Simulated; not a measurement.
# CoGa2S4, r2SCAN: a self-consistent calculation at fixed positions

Program: an electronic-structure code (development build), plane waves with its own PAW datasets. The cell is a known structure type with other elements put in, then strained and with its atoms displaced. It was generated, and needn't be a real material.

## Input

Lengths are in Å, energies in eV and positions fractional. Keys for the starting density, mixing and convergence are left out.

```yaml
crystal:
  lattice:
    - [3.685206, -0.026263, -0.015328]
    - [-1.865347, 3.207379, -0.00133]
    - [-0.050572, -0.034266, 12.094851]
  atoms:
    - { symbol: Co, position: [0.955869, 0.019327, 0.488008] }
    - { symbol: Ga, position: [0.254625, 0.612202, 0.197279] }
    - { symbol: Ga, position: [0.701302, 0.358393, 0.799035] }
    - { symbol: S, position: [0.351071, 0.693712, 0.854067] }
    - { symbol: S, position: [0.704581, 0.306245, 0.13293] }
    - { symbol: S, position: [0.315418, 0.66349, 0.399004] }
    - { symbol: S, position: [0.683943, 0.323875, 0.590406] }
kpoints:
  mp_grid: { grid: [6, 6, 2], shift: [0.5, 0.5, 0.0] }
magnetization:
  spin_polarized: false
scf:
  occupations: { method: fermi_dirac }
  lower_state_search: "off"
hamiltonian:
  pseudopotentials: { kind: paw }
  xc: r2scan
basis:
  ecutwfc: 500
```

## Result

- Free energy: -16337.4090 eV per cell, -2333.9156 eV per atom (its zero depends on the PAW datasets)
- Energy extrapolated to zero smearing: -16337.3352 eV per cell
- Valence electrons: 67
- k-points at the start of the run: 36
- Spin: not polarised

Electrons near each atom are the smooth valence density's integral over a sphere (radii in Å: Co 1.39, Ga 1.40, S 1.32). The spheres may overlap, only waves up to 11 Å⁻¹ are summed, and the values aren't ionic charges.

| Atom | Electrons |
|---|---|
| Co 1 | 16.66 |
| Ga 2 | 12.54 |
| Ga 3 | 12.36 |
| S 4 | 5.55 |
| S 5 | 5.70 |
| S 6 | 5.35 |
| S 7 | 5.31 |

Long-wave Fourier components of the smooth valence density, as its integral over the cell times exp(-iG·r), in electrons:

| h k l | d, Å | Re | Im |
|---|---|---|---|
| 0 0 1 | 12.094 | -10.8 | -1.18 |
| 0 0 2 | 6.047 | -1.30 | 1.94 |
| 0 0 3 | 4.032 | -35.2 | -4.38 |
| 1 -1 0 | 3.212 | -6.67 | 5.40 |
| 0 1 0 | 3.194 | -4.97 | -2.88 |
| 1 0 0 | 3.172 | 4.51 | 3.61 |
| 1 -1 -1 | 3.108 | -28.7 | -4.80 |
| 1 -1 1 | 3.101 | -1.04 | -4.49 |
| 0 1 -1 | 3.092 | -26.7 | 1.06 |
| 0 1 1 | 3.084 | -4.79 | 1.62 |
| 1 0 -1 | 3.076 | 2.84 | 0.55 |
| 1 0 1 | 3.061 | -28.5 | -7.44 |
| 0 0 4 | 3.024 | 8.46 | 2.68 |
| 1 -1 -2 | 2.842 | 18.1 | 1.73 |

This state isn't known to be the ground state.
